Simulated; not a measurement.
# KO3Zr, r2SCAN: a self-consistent calculation at fixed positions

Program: an electronic-structure code (development build), plane waves with its own PAW datasets. The cell is a known structure type with other elements put in, then strained and with its atoms displaced. It was generated, and needn't be a real material.

## Input

Lengths are in Å, energies in eV and positions fractional. Keys for the starting density, mixing and convergence are left out.

```yaml
crystal:
  lattice:
    - [4.047276, 0.015339, 0.005578]
    - [0.015339, 4.047196, -0.029869]
    - [0.005578, -0.029869, 4.06577]
  atoms:
    - { symbol: K, position: [0.495251, 0.464753, 0.478025] }
    - { symbol: O, position: [0.470448, 0.995435, 0.005166] }
    - { symbol: O, position: [0.003632, 0.494142, 0.990711] }
    - { symbol: O, position: [0.976408, 0.995141, 0.507356] }
    - { symbol: Zr, position: [0.008748, 0.992643, 0.003685] }
kpoints:
  mp_grid: { grid: [5, 5, 5], shift: [0.0, 0.5, 0.0] }
magnetization:
  spin_polarized: false
scf:
  occupations: { method: fermi_dirac }
  lower_state_search: "off"
hamiltonian:
  pseudopotentials: { kind: paw }
  xc: r2scan
basis:
  ecutwfc: 500
```

## Result

- Free energy: -7448.0180 eV per cell, -1489.6036 eV per atom (its zero depends on the PAW datasets)
- Energy extrapolated to zero smearing: -7447.9560 eV per cell
- Valence electrons: 39
- k-points at the start of the run: 63
- Spin: not polarised

Electrons near each atom are the smooth valence density's integral over a sphere (radii in Å: K 1.40, O 0.95, Zr 1.40). The spheres may overlap, only waves up to 11 Å⁻¹ are summed, and the values aren't ionic charges.

| Atom | Electrons |
|---|---|
| K 1 | 7.91 |
| O 2 | 5.76 |
| O 3 | 5.73 |
| O 4 | 5.72 |
| Zr 5 | 10.90 |

Long-wave Fourier components of the smooth valence density, as its integral over the cell times exp(-iG·r), in electrons:

| h k l | d, Å | Re | Im |
|---|---|---|---|
| 0 0 1 | 4.065 | 6.67 | -0.67 |
| 1 0 0 | 4.047 | 6.63 | -0.94 |
| 0 1 0 | 4.047 | 6.75 | -0.91 |
| 0 1 -1 | 2.889 | 6.07 | 0.82 |
| 1 1 0 | 2.873 | 5.92 | 0.93 |
| 1 0 1 | 2.872 | 6.03 | -0.61 |
| 1 0 -1 | 2.864 | 6.17 | -2.88 |
| 1 -1 0 | 2.851 | 5.89 | -1.40 |
| 0 1 1 | 2.847 | 5.69 | 1.45 |
| 1 1 -1 | 2.355 | -10.4 | -1.95 |
| 1 -1 1 | 2.348 | -10.6 | -1.06 |
| 1 1 1 | 2.337 | -10.2 | -3.00 |
| 1 -1 -1 | 2.321 | -10.2 | 0.02 |
| 0 0 2 | 2.033 | 15.6 | 0.53 |

This state isn't known to be the ground state.
